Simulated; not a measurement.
# F6NaAgCs2, PBE with spin-orbit coupling: a self-consistent calculation at fixed positions

Program: an electronic-structure code (development build), plane waves with its own PAW datasets. The cell is a known structure type with other elements put in, then strained and with its atoms displaced. It was generated, and needn't be a real material.

## Input

Lengths are in Å, energies in eV and positions fractional. Keys for the starting density, mixing and convergence are left out.

```yaml
crystal:
  lattice:
    - [0.059477, 4.442305, 4.493712]
    - [4.408619, 0.067738, 4.485452]
    - [4.51364, 4.539066, -0.037283]
  atoms:
    - { symbol: F, position: [0.782793, 0.212931, 0.235734] }
    - { symbol: F, position: [0.194587, 0.781957, 0.246434] }
    - { symbol: F, position: [0.205042, 0.765527, 0.77022] }
    - { symbol: F, position: [0.771555, 0.245689, 0.771976] }
    - { symbol: F, position: [0.246123, 0.221185, 0.776165] }
    - { symbol: F, position: [0.737163, 0.770889, 0.248924] }
    - { symbol: Na, position: [0.512949, 0.449067, 0.507164] }
    - { symbol: Ag, position: [0.046379, 0.953446, 0.018855] }
    - { symbol: Cs, position: [0.256163, 0.272193, 0.248682] }
    - { symbol: Cs, position: [0.735961, 0.737323, 0.763601] }
kpoints:
  mp_grid: { grid: [4, 4, 4], shift: [0.5, 0.5, 0.0] }
magnetization:
  noncollinear: true
  spin_orbit: true
scf:
  occupations: { method: methfessel_paxton, width: 0.0406 }
hamiltonian:
  pseudopotentials: { kind: paw_fr }
  xc: pbe
basis:
  ecutwfc: 420
```

## Result

- Free energy: -25282.0219 eV per cell, -2528.2022 eV per atom (its zero depends on the PAW datasets)
- Energy extrapolated to zero smearing: -25282.0216 eV per cell
- Valence electrons: 88
- k-points at the start of the run: 32
- Spin: spinor wavefunctions, with every site's spin moment under 0.01 μB

Electrons near each atom are the smooth valence density's integral over a sphere (radii in Å: F 0.96, Na 1.40, Ag 1.40, Cs 1.40). The spheres may overlap, only waves up to 11 Å⁻¹ are summed, and the values aren't ionic charges.

| Atom | Electrons |
|---|---|
| F 1 | 6.66 |
| F 2 | 6.83 |
| F 3 | 6.68 |
| F 4 | 6.62 |
| F 5 | 6.68 |
| F 6 | 6.65 |
| Na 7 | 8.31 |
| Ag 8 | 18.73 |
| Cs 9 | 6.71 |
| Cs 10 | 6.71 |

Long-wave Fourier components of the smooth valence density, as its integral over the cell times exp(-iG·r), in electrons:

| h k l | d, Å | Re | Im |
|---|---|---|---|
| 0 0 1 | 5.248 | 12.3 | -1.65 |
| 1 1 1 | 5.191 | 13.4 | -3.38 |
| 1 0 0 | 5.097 | 12.7 | -3.36 |
| 0 1 0 | 5.085 | 12.3 | 2.14 |
| 1 1 0 | 4.508 | 24.6 | 2.45 |
| 1 0 1 | 4.455 | 24.3 | -7.56 |
| 0 1 1 | 4.429 | 24.8 | 2.29 |
| 1 1 2 | 3.200 | 15.5 | -3.24 |
| 0 1 -1 | 3.178 | 14.0 | 7.82 |
| 1 0 -1 | 3.175 | 15.2 | -2.32 |
| 2 1 1 | 3.159 | 14.5 | -4.37 |
| 1 2 1 | 3.144 | 13.9 | 1.72 |
| 1 -1 0 | 3.084 | 13.6 | -10.7 |
| 1 1 -1 | 2.733 | 3.52 | -0.58 |

A later search on this cell and these settings reached a state 13 meV per atom lower, so the state above isn't the ground state.
